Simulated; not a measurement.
# LaRu2Si2, PBE: a self-consistent calculation at fixed positions

Program: an electronic-structure code (development build), plane waves with its own PAW datasets. The cell matches entry 1538187 of the Crystallography Open Database, at 1.006 times its volume per atom.

## Input

Lengths are in Å, energies in eV and positions fractional. Keys for the starting density, mixing and convergence are left out.

```yaml
crystal:
  lattice:
    - [0.0, 4.227706, 0.0]
    - [4.227706, 0.0, 0.0]
    - [2.113853, 2.113853, -4.984858]
  atoms:
    - { symbol: La, position: [0.0, 0.0, 0.0] }
    - { symbol: Ru, position: [0.75, 0.25, 0.5] }
    - { symbol: Ru, position: [0.25, 0.75, 0.5] }
    - { symbol: Si, position: [0.375, 0.375, 0.25] }
    - { symbol: Si, position: [0.625, 0.625, 0.75] }
kpoints:
  mp_grid: { grid: [5, 5, 4], shift: [0.0, 0.0, 0.0] }
magnetization:
  spin_polarized: false
scf:
  occupations: { method: fermi_dirac }
  lower_state_search: "off"
hamiltonian:
  pseudopotentials: { kind: paw }
  xc: pbe
basis:
  ecutwfc: 420
```

## Result

- Free energy: -19283.2983 eV per cell, -3856.6597 eV per atom (its zero depends on the PAW datasets)
- Energy extrapolated to zero smearing: -19283.2472 eV per cell
- Valence electrons: 51
- k-points at the start of the run: 33
- Spin: not polarised

Electrons near each atom are the smooth valence density's integral over a sphere (radii in Å: La 1.40, Ru 1.40, Si 1.40). The spheres may overlap, only waves up to 11 Å⁻¹ are summed, and the values aren't ionic charges.

| Atom | Electrons |
|---|---|
| La 1 | 8.25 |
| Ru 2 | 15.31 |
| Ru 3 | 15.31 |
| Si 4 | 3.78 |
| Si 5 | 3.78 |

Long-wave Fourier components of the smooth valence density, as its integral over the cell times exp(-iG·r), in electrons:

| h k l | d, Å | Re | Im |
|---|---|---|---|
| 0 0 1 | 4.985 | -19.2 | 0.00 |
| 0 1 0 | 3.892 | 3.13 | 0.00 |
| 0 1 1 | 3.892 | 3.13 | 0.00 |
| 1 0 0 | 3.892 | 3.13 | 0.00 |
| 1 0 1 | 3.892 | 3.13 | 0.00 |
| 1 1 1 | 2.989 | -13.2 | 0.00 |
| 1 -1 0 | 2.989 | -13.2 | 0.00 |
| 0 1 2 | 2.613 | 4.01 | 0.00 |
| 0 1 -1 | 2.613 | 4.01 | 0.00 |
| 1 0 2 | 2.613 | 4.01 | 0.00 |
| 1 0 -1 | 2.613 | 4.01 | 0.00 |
| 1 1 0 | 2.564 | 19.3 | 0.00 |
| 1 1 2 | 2.564 | 19.3 | 0.00 |
| 1 -1 1 | 2.564 | 19.3 | 0.00 |

This state isn't known to be the ground state.
